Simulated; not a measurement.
# Ni2F4, PBE +U: a self-consistent calculation at fixed positions

Program: an electronic-structure code (development build), plane waves with its own PAW datasets. The cell is a known structure type with other elements put in, then strained and with its atoms displaced. It was generated, and needn't be a real material.

## Input

Lengths are in Å, energies in eV and positions fractional. Keys for the starting density, mixing and convergence are left out.

```yaml
crystal:
  lattice:
    - [4.41913, -0.039201, 0.007464]
    - [-0.038774, 4.4733, -0.007406]
    - [-0.365902, -0.002086, 3.340104]
  atoms:
    - { symbol: Ni, position: [0.998353, 0.007731, 0.009285], spin: 2.0 }
    - { symbol: Ni, position: [0.493171, 0.50373, 0.515837], spin: -2.0 }
    - { symbol: F, position: [0.291569, 0.302339, 0.035797] }
    - { symbol: F, position: [0.201848, 0.797897, 0.449317] }
    - { symbol: F, position: [0.695217, 0.700283, 0.954653] }
    - { symbol: F, position: [0.804315, 0.200955, 0.546081] }
kpoints:
  mp_grid: { grid: [4, 4, 5], shift: [0.0, 0.0, 0.5] }
magnetization:
  spin_polarized: true
scf:
  occupations: { method: fermi_dirac }
hamiltonian:
  pseudopotentials: { kind: paw }
  xc: pbe
  hubbard:
    projectors: all-electron-ortho-atomic
    sites: [{ species: Ni, l: d, u: 6.86, j: 0.87 }]
basis:
  ecutwfc: 420
```

## Result

- Free energy: -14910.3297 eV per cell, -2485.0549 eV per atom (its zero depends on the PAW datasets)
- Energy extrapolated to zero smearing: -14910.3297 eV per cell
- Valence electrons: 64
- k-points at the start of the run: 42
- Spin: collinear
- Total spin moment of the cell: about 0.0 μB

Electrons near each atom are the smooth valence density's integral over a sphere (radii in Å: Ni 1.38, F 0.96). The spheres may overlap, only waves up to 11 Å⁻¹ are summed, and the values aren't ionic charges. The spin moments are the program's own, from other spheres that don't overlap.

| Atom | Electrons | Spin moment, μB |
|---|---|---|
| Ni 1 | 17.93 | 1.69 |
| Ni 2 | 17.82 | -1.70 |
| F 3 | 6.79 | -0.01 |
| F 4 | 6.79 | 0.01 |
| F 5 | 6.79 | -0.02 |
| F 6 | 6.77 | 0.02 |

Long-wave Fourier components of the smooth valence density, as its integral over the cell times exp(-iG·r), in electrons:

| h k l | d, Å | Re | Im |
|---|---|---|---|
| 0 1 0 | 4.473 | -0.20 | -0.33 |
| 1 0 0 | 4.393 | 0.25 | -0.73 |
| 0 0 1 | 3.341 | 0.20 | 0.75 |
| 1 -1 0 | 3.162 | 29.4 | 2.48 |
| 1 1 0 | 3.107 | 29.2 | -0.73 |
| 1 0 -1 | 2.808 | 25.2 | 2.74 |
| 0 1 -1 | 2.681 | 18.8 | 1.18 |
| 0 1 1 | 2.672 | 19.6 | -3.03 |
| 1 0 1 | 2.532 | 13.5 | -1.63 |
| 1 -1 -1 | 2.388 | 18.2 | -0.73 |
| 1 1 -1 | 2.369 | -17.7 | -0.93 |
| 0 2 0 | 2.236 | 8.26 | -1.58 |
| 1 -1 1 | 2.215 | 13.9 | 1.03 |
| 2 0 0 | 2.197 | 8.28 | 0.87 |

This state isn't known to be the ground state.
